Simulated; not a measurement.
# F4Ge2N2, a composed functional: a self-consistent calculation at fixed positions

Program: an electronic-structure code (development build), plane waves with its own PAW datasets. The cell is a known structure type with other elements put in, at an estimated volume. It was generated, and needn't be a real material.

## Input

Lengths are in Å, energies in eV and positions fractional. Keys for the starting density, mixing and convergence are left out.

```yaml
crystal:
  lattice:
    - [4.394279, 2.720509, 0.0]
    - [4.394279, -2.720509, 0.0]
    - [0.0, 0.0, -4.91512]
  atoms:
    - { symbol: F, position: [0.424, 0.826, 0.932] }
    - { symbol: F, position: [0.576, 0.174, 0.432] }
    - { symbol: F, position: [0.174, 0.576, 0.932] }
    - { symbol: F, position: [0.826, 0.424, 0.432] }
    - { symbol: Ge, position: [0.129, 0.871, 0.0] }
    - { symbol: Ge, position: [0.871, 0.129, 0.5] }
    - { symbol: "N", position: [0.915, 0.085, 0.797] }
    - { symbol: "N", position: [0.085, 0.915, 0.297] }
kpoints:
  mp_grid: { grid: [4, 4, 4], shift: [0.0, 0.0, 0.0] }
magnetization:
  spin_polarized: false
scf:
  occupations: { method: fermi_dirac }
  lower_state_search: "off"
hamiltonian:
  pseudopotentials: { kind: paw }
  xc: { exchange: { pbe: 0.34, rpbe: 0.66 }, correlation: lyp }
basis:
  ecutwfc: 420
```

## Result

- Free energy: -12590.7731 eV per cell, -1573.8466 eV per atom (its zero depends on the PAW datasets)
- Energy extrapolated to zero smearing: -12590.6488 eV per cell
- Valence electrons: 66
- k-points at the start of the run: 21
- Spin: not polarised

Electrons near each atom are the smooth valence density's integral over a sphere (radii in Å: F 0.96, Ge 1.40, N 1.02). The spheres may overlap, only waves up to 11 Å⁻¹ are summed, and the values aren't ionic charges.

| Atom | Electrons |
|---|---|
| F 1 | 7.04 |
| F 2 | 7.04 |
| F 3 | 7.04 |
| F 4 | 7.04 |
| Ge 5 | 19.69 |
| Ge 6 | 19.69 |
| N 7 | 5.67 |
| N 8 | 5.67 |

Long-wave Fourier components of the smooth valence density, as its integral over the cell times exp(-iG·r), in electrons:

| h k l | d, Å | Re | Im |
|---|---|---|---|
| 0 1 0 | 4.626 | 17.6 | 0.00 |
| 1 0 0 | 4.626 | 17.6 | 0.00 |
| 1 1 0 | 4.394 | 30.8 | 0.00 |
| 0 1 1 | 3.369 | -2.75 | 27.7 |
| 0 1 -1 | 3.369 | 2.75 | 27.7 |
| 1 0 1 | 3.369 | 2.75 | -27.7 |
| 1 0 -1 | 3.369 | -2.75 | -27.7 |
| 1 -1 0 | 2.720 | -14.7 | 0.00 |
| 1 2 0 | 2.579 | 21.9 | 0.00 |
| 2 1 0 | 2.579 | 21.9 | 0.00 |
| 0 0 2 | 2.458 | 24.8 | 17.9 |
| 1 -1 1 | 2.380 | -9.22 | -5.42 |
| 1 -1 -1 | 2.380 | 9.22 | -5.42 |
| 0 2 0 | 2.313 | 2.04 | 0.00 |

This state isn't known to be the ground state.
